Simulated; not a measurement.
# RbNdO2, r2SCANh: a self-consistent calculation at fixed positions

Program: an electronic-structure code (development build), plane waves with its own PAW datasets. The cell is a known structure type with other elements put in, at an estimated volume. It was generated, and needn't be a real material.

## Input

Lengths are in Å, energies in eV and positions fractional. Keys for the starting density, mixing and convergence are left out.

```yaml
crystal:
  lattice:
    - [3.504393, 0.0, 0.0]
    - [-1.752196, 3.034897, 0.0]
    - [0.0, -2.023261, 6.579322]
  atoms:
    - { symbol: Rb, position: [0.0, 0.0, 0.0] }
    - { symbol: Nd, position: [0.5, 0.0, 0.5], spin: 3.0 }
    - { symbol: O, position: [0.223, 0.446, 0.669] }
    - { symbol: O, position: [0.777, 0.554, 0.331] }
kpoints:
  mp_grid: { grid: [4, 4, 2], shift: [0, 0, 0] }
magnetization:
  spin_polarized: true
scf:
  occupations: { method: gaussian, width: 0.0443 }
hamiltonian:
  pseudopotentials: { kind: paw }
  xc: r2scanh
basis:
  ecutwfc: 500
```

## Result

The hybrid ran on the mesh above. Its free energy and density were then corrected to a 6×6×3 mesh, by adding the change that an r2SCAN run showed between the two meshes.

- Free energy: -11765.2706 eV per cell, -2941.3176 eV per atom (its zero depends on the PAW datasets)
- Valence electrons: 35
- k-points at the start of the run: 14
- Spin: collinear
- Total spin moment of the cell: about 3.0 μB

Electrons near each atom are the smooth valence density's integral over a sphere (radii in Å: Rb 1.40, Nd 1.40, O 0.95). The spheres may overlap, only waves up to 11 Å⁻¹ are summed, and the values aren't ionic charges. The spin moments are the program's own, from other spheres that don't overlap.

| Atom | Electrons | Spin moment, μB |
|---|---|---|
| Rb 1 | 7.51 | 0.00 |
| Nd 2 | 11.74 | 2.89 |
| O 3 | 5.74 | -0.03 |
| O 4 | 5.74 | -0.03 |

Long-wave Fourier components of the smooth valence density, as its integral over the cell times exp(-iG·r), in electrons:

| h k l | d, Å | Re | Im |
|---|---|---|---|
| 0 0 1 | 6.579 | -9.95 | 0.00 |
| 0 0 2 | 3.290 | 6.75 | 0.00 |
| 1 0 0 | 3.000 | -0.83 | 0.00 |
| 0 1 -1 | 3.000 | -0.83 | 0.00 |
| 1 -1 0 | 3.000 | -0.83 | 0.00 |
| 1 0 -1 | 2.901 | 1.77 | 0.00 |
| 1 -1 1 | 2.901 | 1.77 | 0.00 |
| 0 1 0 | 2.901 | 1.77 | 0.00 |
| 0 1 -2 | 2.585 | 15.2 | 0.00 |
| 1 0 1 | 2.585 | 15.2 | 0.00 |
| 1 -1 -1 | 2.585 | 15.2 | 0.00 |
| 1 -1 2 | 2.406 | 3.87 | 0.00 |
| 0 1 1 | 2.406 | 3.87 | 0.00 |
| 1 0 -2 | 2.406 | 3.87 | 0.00 |

This state isn't known to be the ground state. A hybrid can settle in a wrong state on a partly filled d or f shell, so these values are doubtful.
